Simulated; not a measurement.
# B6Ni8, a composed functional: a self-consistent calculation at fixed positions

Program: an electronic-structure code (development build), plane waves with its own PAW datasets. The cell is a slab in vacuum. It was generated, and needn't be a real material.

## Input

Lengths are in Å, energies in eV and positions fractional. Keys for the starting density, mixing and convergence are left out.

```yaml
crystal:
  lattice:
    - [3.970429, 0.0, 0.0]
    - [1.251524, 7.778023, 0.0]
    - [0.0, 0.0, 19.92972355]
  atoms:
    - { symbol: B, position: [0.51088, 0.595869, 0.5331002] }
    - { symbol: B, position: [0.928179, 0.962335, 0.42853705] }
    - { symbol: B, position: [0.815066, 0.457767, 0.46777126] }
    - { symbol: B, position: [0.346536, 0.116876, 0.55380982] }
    - { symbol: Ni, position: [0.709895, 0.745676, 0.46063045] }
    - { symbol: Ni, position: [0.487658, 0.863635, 0.57350136] }
    - { symbol: Ni, position: [0.543064, 0.359735, 0.55549784] }
    - { symbol: Ni, position: [0.816559, 0.197669, 0.42649864] }
    - { symbol: B, position: [0.185149, 0.790895, 0.49298025] }
    - { symbol: B, position: [0.071108, 0.290694, 0.51541924] }
    - { symbol: Ni, position: [0.973199, 0.606762, 0.55416998] }
    - { symbol: Ni, position: [0.937353, 0.033134, 0.54078914] }
    - { symbol: Ni, position: [0.301864, 0.505991, 0.45068279] }
    - { symbol: Ni, position: [0.410138, 0.043626, 0.4629651] }
kpoints:
  mp_grid: { grid: [5, 3, 1], shift: [0.0, 0.5, 0.0] }
magnetization:
  spin_polarized: false
scf:
  occupations: { method: fermi_dirac, width: 0.0309 }
  lower_state_search: "off"
hamiltonian:
  pseudopotentials: { kind: paw }
  xc:
    exchange: { pbe: { weight: 1.0, kappa: 0.704, mu: 0.2353 } }
    correlation: { pbe: { weight: 1.0, beta: 0.0565 } }
efield:
  axis: 3
  dipole_correction: true
  amplitude: -0.191
basis:
  ecutwfc: 420
```

## Result

- Free energy: -47706.4852 eV per cell, -3407.6061 eV per atom (its zero depends on the PAW datasets)
- Energy extrapolated to zero smearing: -47706.4744 eV per cell
- Valence electrons: 162
- k-points at the start of the run: 8
- Spin: not polarised

Electrons near each atom are the smooth valence density's integral over a sphere (radii in Å: B 1.15, Ni 1.38). The spheres may overlap, only waves up to 11 Å⁻¹ are summed, and the values aren't ionic charges.

| Atom | Electrons |
|---|---|
| B 1 | 3.32 |
| B 2 | 2.87 |
| B 3 | 3.04 |
| B 4 | 3.23 |
| Ni 5 | 18.11 |
| Ni 6 | 17.76 |
| Ni 7 | 17.91 |
| Ni 8 | 17.85 |
| B 9 | 2.91 |
| B 10 | 2.95 |
| Ni 11 | 18.03 |
| Ni 12 | 18.09 |
| Ni 13 | 17.91 |
| Ni 14 | 18.16 |

Long-wave Fourier components of the smooth valence density, as the integral over the cell of the density times exp(-iG·r), in electrons:

| h k l | d, Å | Re | Im |
|---|---|---|---|
| 0 0 1 | 19.930 | -152 | 2.57 |
| 0 0 2 | 9.965 | 123 | -4.45 |
| 0 1 0 | 7.778 | 7.96 | 3.42 |
| 0 1 1 | 7.246 | -14.1 | -4.02 |
| 0 1 -1 | 7.246 | -0.18 | -3.25 |
| 0 0 3 | 6.643 | -82.0 | 5.11 |
| 0 1 2 | 6.131 | 16.6 | 4.92 |
| 0 1 -2 | 6.131 | -6.54 | 3.50 |
| 0 1 3 | 5.051 | -14.7 | -5.85 |
| 0 1 -3 | 5.051 | 9.74 | -3.91 |
| 0 0 4 | 4.982 | 36.8 | -4.31 |
| 0 1 4 | 4.196 | 9.13 | 6.49 |
| 0 1 -4 | 4.196 | -8.04 | 4.18 |
| 0 0 5 | 3.986 | 5.00 | 2.06 |

This state isn't known to be the ground state. Spin polarisation was switched off, and a magnetic state may lie much lower.
